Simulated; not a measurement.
# Au2Cu2Se10K2, LDA: a self-consistent calculation at fixed positions

Program: an electronic-structure code (development build), plane waves with its own PAW datasets. The cell is a slab in vacuum. It was generated, and needn't be a real material.

## Input

Lengths are in Å, energies in eV and positions fractional. Keys for the starting density, mixing and convergence are left out.

```yaml
crystal:
  lattice:
    - [9.570605, 0.0, 0.0]
    - [-1.205623, 8.72246, 0.0]
    - [0.0, 0.0, 20.93836085]
  atoms:
    - { symbol: Au, position: [0.179415, 0.468101, 0.48640824] }
    - { symbol: Au, position: [0.874422, 0.422163, 0.57806294] }
    - { symbol: Cu, position: [0.550998, 0.512346, 0.56297059] }
    - { symbol: Cu, position: [0.776804, 0.379559, 0.40595346] }
    - { symbol: Se, position: [0.417147, 0.608073, 0.46015136] }
    - { symbol: Se, position: [0.958277, 0.319739, 0.48306098] }
    - { symbol: Se, position: [0.397643, 0.876268, 0.47361537] }
    - { symbol: Se, position: [0.937923, 0.066426, 0.49246462] }
    - { symbol: Se, position: [0.863267, 0.667564, 0.43685369] }
    - { symbol: Se, position: [0.473312, 0.256834, 0.54548339] }
    - { symbol: Se, position: [0.104489, 0.648283, 0.43513238] }
    - { symbol: Se, position: [0.557061, 0.252476, 0.40725794] }
    - { symbol: Se, position: [0.269633, 0.219455, 0.5229696] }
    - { symbol: Se, position: [0.830185, 0.667218, 0.54582885] }
    - { symbol: K, position: [0.649619, 0.943418, 0.59404654] }
    - { symbol: K, position: [0.129478, 0.874201, 0.58838961] }
kpoints:
  mp_grid: { grid: [2, 2, 1], shift: [0.0, 0.5, 0.0] }
magnetization:
  spin_polarized: false
scf:
  occupations: { method: fermi_dirac, width: 0.0757 }
  lower_state_search: "off"
hamiltonian:
  pseudopotentials: { kind: paw }
  xc: lda
efield:
  axis: 3
  dipole_correction: true
basis:
  ecutwfc: 420
```

## Result

- Free energy: -95659.7878 eV per cell, -5978.7367 eV per atom (its zero depends on the PAW datasets)
- Energy extrapolated to zero smearing: -95659.6956 eV per cell
- Valence electrons: 254
- k-points at the start of the run: 2
- Spin: not polarised

Electrons near each atom are the smooth valence density's integral over a sphere (radii in Å: Au 1.40, Cu 1.40, Se 1.40, K 1.40). The spheres may overlap, only waves up to 11 Å⁻¹ are summed, and the values aren't ionic charges.

| Atom | Electrons |
|---|---|
| Au 1 | 18.35 |
| Au 2 | 17.95 |
| Cu 3 | 18.28 |
| Cu 4 | 18.44 |
| Se 5 | 14.96 |
| Se 6 | 15.48 |
| Se 7 | 14.84 |
| Se 8 | 15.04 |
| Se 9 | 15.04 |
| Se 10 | 15.43 |
| Se 11 | 15.47 |
| Se 12 | 14.79 |
| Se 13 | 15.44 |
| Se 14 | 15.17 |
| K 15 | 7.80 |
| K 16 | 7.80 |

Long-wave Fourier components of the smooth valence density, as its integral over the cell times exp(-iG·r), in electrons:

| h k l | d, Å | Re | Im |
|---|---|---|---|
| 0 0 1 | 20.938 | -234 | -5.53 |
| 0 0 2 | 10.469 | 182 | 9.18 |
| 1 0 0 | 9.480 | 8.27 | 17.4 |
| 0 1 0 | 8.723 | -66.9 | -21.1 |
| 1 0 1 | 8.636 | -8.85 | -14.0 |
| 1 0 -1 | 8.636 | -8.80 | -8.36 |
| 0 1 1 | 8.052 | 59.2 | 25.9 |
| 0 1 -1 | 8.052 | 62.8 | 11.7 |
| 1 0 2 | 7.027 | 12.0 | 1.76 |
| 1 0 -2 | 7.027 | 8.45 | -11.7 |
| 0 0 3 | 6.979 | -112 | -9.86 |
| 1 -1 0 | 6.907 | -17.8 | -29.4 |
| 0 1 2 | 6.701 | -44.8 | -24.2 |
| 0 1 -2 | 6.701 | -44.6 | -2.15 |

This state isn't known to be the ground state.
